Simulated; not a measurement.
# Eu2Pd2Pb2O6, PBE: a self-consistent calculation at fixed positions

Program: an electronic-structure code (development build), plane waves with its own PAW datasets. The cell is a known structure type with other elements put in, then strained and with its atoms displaced. It was generated, and needn't be a real material.

## Input

Lengths are in Å, energies in eV and positions fractional. Keys for the starting density, mixing and convergence are left out.

```yaml
crystal:
  lattice:
    - [0.107757, 3.845772, -0.013637]
    - [6.382996, -1.743399, -0.067735]
    - [1.897886, 0.075344, -6.923255]
  atoms:
    - { symbol: Eu, position: [0.646462, 0.293601, 0.917875] }
    - { symbol: Eu, position: [0.344018, 0.695132, 0.07261] }
    - { symbol: Pd, position: [0.004177, 0.001378, 0.223478] }
    - { symbol: Pd, position: [0.988493, 0.985086, 0.778353] }
    - { symbol: Pb, position: [0.36279, 0.713455, 0.568654] }
    - { symbol: Pb, position: [0.641889, 0.294185, 0.425531] }
    - { symbol: O, position: [0.816809, 0.663364, 0.876547] }
    - { symbol: O, position: [0.17804, 0.352091, 0.125535] }
    - { symbol: O, position: [0.481054, 0.983958, 0.795858] }
    - { symbol: O, position: [0.50089, 0.017168, 0.203389] }
    - { symbol: O, position: [0.157439, 0.29669, 0.72998] }
    - { symbol: O, position: [0.837784, 0.680859, 0.273794] }
kpoints:
  mp_grid: { grid: [5, 3, 3], shift: [0.5, 0.0, 0.5] }
magnetization:
  spin_polarized: false
scf:
  occupations: { method: fermi_dirac }
  lower_state_search: "off"
hamiltonian:
  pseudopotentials: { kind: paw }
  xc: pbe
basis:
  ecutwfc: 420
```

## Result

- Free energy: -58685.4111 eV per cell, -4890.4509 eV per atom (its zero depends on the PAW datasets)
- Energy extrapolated to zero smearing: -58684.6355 eV per cell
- Valence electrons: 134
- k-points at the start of the run: 23
- Spin: not polarised

Electrons near each atom are the smooth valence density's integral over a sphere (radii in Å: Eu 1.40, Pd 1.40, Pb 1.40, O 0.95). The spheres may overlap, only waves up to 11 Å⁻¹ are summed, and the values aren't ionic charges.

| Atom | Electrons |
|---|---|
| Eu 1 | 14.94 |
| Eu 2 | 15.02 |
| Pd 3 | 17.88 |
| Pd 4 | 18.07 |
| Pb 5 | 11.85 |
| Pb 6 | 11.86 |
| O 7 | 5.68 |
| O 8 | 5.65 |
| O 9 | 5.80 |
| O 10 | 5.79 |
| O 11 | 5.67 |
| O 12 | 5.65 |

Long-wave Fourier components of the smooth valence density, as its integral over the cell times exp(-iG·r), in electrons:

| h k l | d, Å | Re | Im |
|---|---|---|---|
| 0 0 1 | 6.901 | 20.0 | 0.32 |
| 0 1 0 | 6.182 | 18.3 | 1.17 |
| 0 1 1 | 5.402 | 6.20 | 1.70 |
| 0 1 -1 | 4.080 | -1.88 | -1.14 |
| 1 0 0 | 3.724 | 1.66 | -0.01 |
| 1 -1 0 | 3.615 | 3.88 | -1.13 |
| 0 0 2 | 3.450 | -18.4 | 1.54 |
| 0 1 2 | 3.442 | -16.6 | 1.19 |
| 1 0 1 | 3.406 | 1.09 | -1.21 |
| 1 -1 -1 | 3.305 | 1.79 | -0.07 |
| 0 2 1 | 3.164 | -3.43 | -3.40 |
| 1 0 -1 | 3.162 | 3.44 | -0.17 |
| 1 -1 1 | 3.108 | 1.58 | 0.77 |
| 0 2 0 | 3.091 | -7.13 | 0.81 |

This state isn't known to be the ground state.
